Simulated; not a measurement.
# O8As6Sb2, r2SCAN: a self-consistent calculation at fixed positions

Program: an electronic-structure code (development build), plane waves with its own PAW datasets. The cell is a known structure type with other elements put in, then strained and with its atoms displaced. It was generated, and needn't be a real material.

## Input

Lengths are in Å, energies in eV and positions fractional. Keys for the starting density, mixing and convergence are left out.

```yaml
crystal:
  lattice:
    - [5.56368, -0.030532, 0.086682]
    - [-0.034747, 6.455398, -0.033763]
    - [-1.651371, -0.016681, 4.954833]
  atoms:
    - { symbol: O, position: [0.239118, 0.321867, 0.471645] }
    - { symbol: O, position: [0.780163, 0.335205, 0.043647] }
    - { symbol: O, position: [0.757442, 0.656052, 0.529785] }
    - { symbol: O, position: [0.216653, 0.654784, 0.957287] }
    - { symbol: As, position: [0.481484, 0.406712, 0.226698] }
    - { symbol: As, position: [0.516682, 0.599015, 0.755421] }
    - { symbol: Sb, position: [0.99465, 0.150013, 0.264376] }
    - { symbol: Sb, position: [0.003942, 0.868115, 0.744596] }
    - { symbol: O, position: [0.205534, 0.114908, 0.998501] }
    - { symbol: O, position: [0.779114, 0.088743, 0.512147] }
    - { symbol: O, position: [0.797793, 0.890607, 0.006646] }
    - { symbol: O, position: [0.212098, 0.875216, 0.504031] }
    - { symbol: As, position: [0.479539, 0.875221, 0.231412] }
    - { symbol: As, position: [0.487808, 0.130077, 0.752529] }
    - { symbol: As, position: [0.028982, 0.610531, 0.26169] }
    - { symbol: As, position: [0.007236, 0.356099, 0.736346] }
kpoints:
  mp_grid: { grid: [4, 3, 4], shift: [0.5, 0.0, 0.5] }
magnetization:
  spin_polarized: false
scf:
  occupations: { method: fermi_dirac, width: 0.0174 }
  lower_state_search: "off"
hamiltonian:
  pseudopotentials: { kind: paw }
  xc: r2scan
basis:
  ecutwfc: 500
```

## Result

- Free energy: -46704.9866 eV per cell, -2919.0617 eV per atom (its zero depends on the PAW datasets)
- Energy extrapolated to zero smearing: -46704.9842 eV per cell
- Valence electrons: 168
- k-points at the start of the run: 24
- Spin: not polarised

Electrons near each atom are the smooth valence density's integral over a sphere (radii in Å: O 0.95, As 1.40, Sb 1.40). The spheres may overlap, only waves up to 11 Å⁻¹ are summed, and the values aren't ionic charges.

| Atom | Electrons |
|---|---|
| O 1 | 5.89 |
| O 2 | 5.83 |
| O 3 | 5.74 |
| O 4 | 5.79 |
| As 5 | 14.00 |
| As 6 | 13.99 |
| Sb 7 | 14.26 |
| Sb 8 | 14.02 |
| O 9 | 5.77 |
| O 10 | 5.78 |
| O 11 | 5.72 |
| O 12 | 5.77 |
| As 13 | 13.92 |
| As 14 | 13.98 |
| As 15 | 14.01 |
| As 16 | 14.08 |

Long-wave Fourier components of the smooth valence density, as its integral over the cell times exp(-iG·r), in electrons:

| h k l | d, Å | Re | Im |
|---|---|---|---|
| 0 1 0 | 6.455 | -0.16 | -2.50 |
| 1 0 0 | 5.305 | 6.56 | -5.47 |
| 0 0 1 | 4.980 | 0.31 | 0.59 |
| 1 0 -1 | 4.342 | -1.47 | -0.20 |
| 1 -1 0 | 4.126 | 3.22 | 3.28 |
| 1 1 0 | 4.072 | 2.81 | -1.37 |
| 0 1 -1 | 3.962 | -0.59 | -2.66 |
| 0 1 1 | 3.923 | -0.58 | 2.72 |
| 1 -1 -1 | 3.607 | -9.17 | -5.83 |
| 1 1 -1 | 3.599 | 5.68 | 1.07 |
| 0 2 0 | 3.227 | -2.35 | -0.35 |
| 1 0 1 | 3.183 | -6.97 | -0.19 |
| 1 -1 1 | 2.872 | 2.44 | 4.38 |
| 1 1 1 | 2.839 | 3.70 | -0.01 |

This state isn't known to be the ground state.
